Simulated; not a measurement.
# SiO3C2PH6Br, r2SCAN: a self-consistent calculation at fixed positions

Program: an electronic-structure code (development build), plane waves with its own PAW datasets. The system is an isolated atom, molecule or cluster in a periodic box.

## Input

Lengths are in Å, energies in eV and positions fractional. Keys for the starting density, mixing and convergence are left out.

```yaml
crystal:
  lattice:
    - [14.331399, 0.0, 0.0]
    - [0.0, 15.609634, 0.0]
    - [0.0, 0.0, 15.361707]
  atoms:
    - { symbol: Si, position: [0.504185973, 0.379956186, 0.399609337] }
    - { symbol: O, position: [0.445506638, 0.468056041, 0.444541257] }
    - { symbol: C, position: [0.392177326, 0.435801008, 0.50994395] }
    - { symbol: O, position: [0.336798522, 0.503613292, 0.549434248] }
    - { symbol: C, position: [0.40321997, 0.554725002, 0.594372284] }
    - { symbol: O, position: [0.427987316, 0.53414389, 0.685790523] }
    - { symbol: P, position: [0.444224535, 0.643323415, 0.559777282] }
    - { symbol: H, position: [0.491115845, 0.309218906, 0.452721241] }
    - { symbol: H, position: [0.474500265, 0.359585784, 0.314209477] }
    - { symbol: Br, position: [0.663201478, 0.416273985, 0.385511987] }
    - { symbol: H, position: [0.338115217, 0.391680315, 0.48893658] }
    - { symbol: H, position: [0.435307627, 0.407165229, 0.561280824] }
    - { symbol: H, position: [0.477249845, 0.486782269, 0.676210563] }
    - { symbol: H, position: [0.507874758, 0.690781094, 0.606616374] }
kpoints:
  mp_grid: { grid: [1, 1, 1], shift: [0.0, 0.0, 0.0] }
magnetization:
  spin_polarized: false
scf:
  occupations: { method: gaussian, width: 0.0108 }
  lower_state_search: "off"
hamiltonian:
  pseudopotentials: { kind: paw }
  xc: r2scan
basis:
  ecutwfc: 500
```

## Result

- Free energy: -6491.6433 eV per cell, -463.6888 eV per atom (its zero depends on the PAW datasets)
- Energy extrapolated to zero smearing: -6491.6433 eV per cell
- Valence electrons: 48
- k-points at the start of the run: 1
- Spin: not polarised

Electrons near each atom are the smooth valence density's integral over a sphere (radii in Å: Si 1.40, O 0.95, C 1.06, P 1.39, H 0.66, Br 1.40). The spheres may overlap, only waves up to 11 Å⁻¹ are summed, and the values aren't ionic charges.

| Atom | Electrons |
|---|---|
| Si 1 | 4.31 |
| O 2 | 5.97 |
| C 3 | 5.03 |
| O 4 | 5.91 |
| C 5 | 4.60 |
| O 6 | 5.84 |
| P 7 | 5.29 |
| H 8 | 0.80 |
| H 9 | 0.77 |
| Br 10 | 6.08 |
| H 11 | 0.91 |
| H 12 | 0.90 |
| H 13 | 0.90 |
| H 14 | 0.77 |

Long-wave Fourier components of the smooth valence density, as its integral over the cell times exp(-iG·r), in electrons:

| h k l | d, Å | Re | Im |
|---|---|---|---|
| 0 1 0 | 15.610 | -40.4 | -3.97 |
| 0 0 1 | 15.362 | -37.7 | 3.30 |
| 1 0 0 | 14.331 | -37.1 | -11.6 |
| 0 1 1 | 10.949 | 23.1 | -0.34 |
| 0 1 -1 | 10.949 | 39.9 | 7.13 |
| 1 1 0 | 10.557 | 34.2 | 13.2 |
| 1 -1 0 | 10.557 | 27.4 | 8.81 |
| 1 0 1 | 10.479 | 37.8 | 6.71 |
| 1 0 -1 | 10.479 | 19.8 | 13.9 |
| 1 1 1 | 8.700 | -27.0 | -8.18 |
| 1 1 -1 | 8.700 | -24.5 | -14.9 |
| 1 -1 1 | 8.700 | -36.3 | -3.50 |
| 1 -1 -1 | 8.700 | -6.73 | -11.7 |
| 0 2 0 | 7.805 | 23.8 | 6.80 |

This state isn't known to be the ground state.
